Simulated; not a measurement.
# Gd2CsRbCd2Se6, PBE: a self-consistent calculation at fixed positions

Program: an electronic-structure code (development build), plane waves with its own PAW datasets. The cell is a crystal's, with a point defect. It was generated, and needn't be a real material.

## Input

Lengths are in Å, energies in eV and positions fractional. Keys for the starting density, mixing and convergence are left out.

```yaml
crystal:
  lattice:
    - [4.32414, 0.001579, 0.001348]
    - [2.159148, -7.992027, 0.001139]
    - [-0.003515, 0.000656, -11.256487]
  atoms:
    - { symbol: Gd, position: [0.008524, 0.005658, 0.997371] }
    - { symbol: Gd, position: [0.994122, 0.006701, 0.496166] }
    - { symbol: Cs, position: [0.754693, 0.528326, 0.749945] }
    - { symbol: Rb, position: [0.270738, 0.485412, 0.262231] }
    - { symbol: Cd, position: [0.445775, 0.08512, 0.741268] }
    - { symbol: Cd, position: [0.542395, 0.90649, 0.257925] }
    - { symbol: Se, position: [0.392901, 0.228789, 0.952271] }
    - { symbol: Se, position: [0.623129, 0.774815, 0.460054] }
    - { symbol: Se, position: [0.610905, 0.759455, 0.051069] }
    - { symbol: Se, position: [0.374609, 0.237788, 0.541409] }
    - { symbol: Se, position: [0.060226, 0.871828, 0.737885] }
    - { symbol: Se, position: [0.947234, 0.132581, 0.241315] }
kpoints:
  mp_grid: { grid: [4, 3, 2], shift: [0.0, 0.0, 0.0] }
magnetization:
  spin_polarized: false
scf:
  occupations: { method: fermi_dirac }
  lower_state_search: "off"
hamiltonian:
  pseudopotentials: { kind: paw }
  xc: pbe
basis:
  ecutwfc: 420
```

## Result

- Free energy: -76927.4449 eV per cell, -6410.6204 eV per atom (its zero depends on the PAW datasets)
- Energy extrapolated to zero smearing: -76926.5948 eV per cell
- Valence electrons: 190
- k-points at the start of the run: 14
- Spin: not polarised

Electrons near each atom are the smooth valence density's integral over a sphere (radii in Å: Gd 1.40, Cs 1.40, Rb 1.40, Cd 1.40, Se 1.40). The spheres may overlap, only waves up to 11 Å⁻¹ are summed, and the values aren't ionic charges.

| Atom | Electrons |
|---|---|
| Gd 1 | 15.76 |
| Gd 2 | 15.79 |
| Cs 3 | 6.68 |
| Rb 4 | 7.44 |
| Cd 5 | 18.78 |
| Cd 6 | 18.78 |
| Se 7 | 15.04 |
| Se 8 | 15.08 |
| Se 9 | 15.01 |
| Se 10 | 15.07 |
| Se 11 | 15.05 |
| Se 12 | 15.02 |

Long-wave Fourier components of the smooth valence density, as its integral over the cell times exp(-iG·r), in electrons:

| h k l | d, Å | Re | Im |
|---|---|---|---|
| 0 0 1 | 11.257 | -3.46 | -0.48 |
| 0 1 0 | 7.993 | 76.2 | -0.15 |
| 0 1 -1 | 6.517 | -14.1 | -2.30 |
| 0 1 1 | 6.517 | 10.3 | 0.06 |
| 0 0 2 | 5.628 | 1.80 | -2.37 |
| 0 1 -2 | 4.602 | -3.63 | -0.75 |
| 0 1 2 | 4.602 | -1.21 | -3.51 |
| 1 0 0 | 4.175 | -19.1 | -2.63 |
| 1 1 0 | 4.173 | -20.8 | -2.91 |
| 0 2 0 | 3.996 | -2.52 | -1.74 |
| 1 0 -1 | 3.915 | -17.4 | -0.76 |
| 1 1 -1 | 3.914 | 22.1 | -1.86 |
| 1 0 1 | 3.914 | 17.6 | 1.17 |
| 1 1 1 | 3.912 | -15.4 | -4.37 |

This state isn't known to be the ground state.
